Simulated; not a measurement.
# C2Cl2O4Pb2, r2SCAN with spin-orbit coupling: a self-consistent calculation at fixed positions

Program: an electronic-structure code (development build), plane waves with its own PAW datasets. The cell is strained, with displaced atoms. It was generated, and needn't be a real material.

## Input

Lengths are in Å, energies in eV and positions fractional. Keys for the starting density, mixing and convergence are left out.

```yaml
crystal:
  lattice:
    - [2.914254, 2.88007, -0.047274]
    - [2.962106, -2.928491, 0.048367]
    - [0.848021, 0.145824, -9.269243]
  atoms:
    - { symbol: C, position: [0.645655, 0.358786, 0.501669] }
    - { symbol: C, position: [0.351245, 0.638514, 0.492622] }
    - { symbol: Cl, position: [0.260511, 0.268122, 0.887483] }
    - { symbol: Cl, position: [0.706625, 0.726834, 0.116687] }
    - { symbol: O, position: [0.797538, 0.314896, 0.608969] }
    - { symbol: O, position: [0.680124, 0.213823, 0.392837] }
    - { symbol: O, position: [0.227637, 0.675026, 0.395003] }
    - { symbol: O, position: [0.312153, 0.769242, 0.602791] }
    - { symbol: Pb, position: [0.765873, 0.782194, 0.783188] }
    - { symbol: Pb, position: [0.251156, 0.239082, 0.211264] }
kpoints:
  mp_grid: { grid: [5, 4, 2], shift: [0.0, 0.5, 0.0] }
magnetization:
  noncollinear: true
  spin_orbit: true
scf:
  occupations: { method: methfessel_paxton, width: 0.0419 }
hamiltonian:
  pseudopotentials: { kind: paw_fr }
  xc: r2scan
basis:
  ecutwfc: 500
```

## Result

- Free energy: -28719.0230 eV per cell, -2871.9023 eV per atom (its zero depends on the PAW datasets)
- Energy extrapolated to zero smearing: -28719.0230 eV per cell
- Valence electrons: 74
- k-points at the start of the run: 20
- Spin: spinor wavefunctions, with every site's spin moment under 0.01 μB

Electrons near each atom are the smooth valence density's integral over a sphere (radii in Å: C 1.06, Cl 1.28, O 0.95, Pb 1.40). The spheres may overlap, only waves up to 11 Å⁻¹ are summed, and the values aren't ionic charges.

| Atom | Electrons |
|---|---|
| C 1 | 5.90 |
| C 2 | 6.76 |
| Cl 3 | 6.22 |
| Cl 4 | 6.23 |
| O 5 | 6.02 |
| O 6 | 6.08 |
| O 7 | 6.31 |
| O 8 | 6.14 |
| Pb 9 | 11.73 |
| Pb 10 | 11.76 |

Long-wave Fourier components of the smooth valence density, as its integral over the cell times exp(-iG·r), in electrons:

| h k l | d, Å | Re | Im |
|---|---|---|---|
| 0 0 1 | 9.266 | -10.2 | -0.14 |
| 0 0 2 | 4.633 | -6.07 | -0.47 |
| 0 1 0 | 4.162 | -4.84 | -0.26 |
| 1 0 0 | 4.082 | -5.99 | -0.56 |
| 1 0 1 | 3.861 | -8.60 | 2.21 |
| 0 1 1 | 3.857 | -6.83 | 0.59 |
| 0 1 -1 | 3.739 | 16.5 | -1.66 |
| 1 0 -1 | 3.621 | 15.4 | -2.31 |
| 1 0 2 | 3.204 | -2.79 | -0.87 |
| 0 1 2 | 3.162 | -4.26 | 0.77 |
| 0 0 3 | 3.088 | -10.3 | -0.52 |
| 0 1 -2 | 3.034 | -6.11 | -0.49 |
| 1 0 -2 | 2.939 | -4.64 | -0.95 |
| 1 1 0 | 2.926 | -2.11 | 1.22 |

This state isn't known to be the ground state.
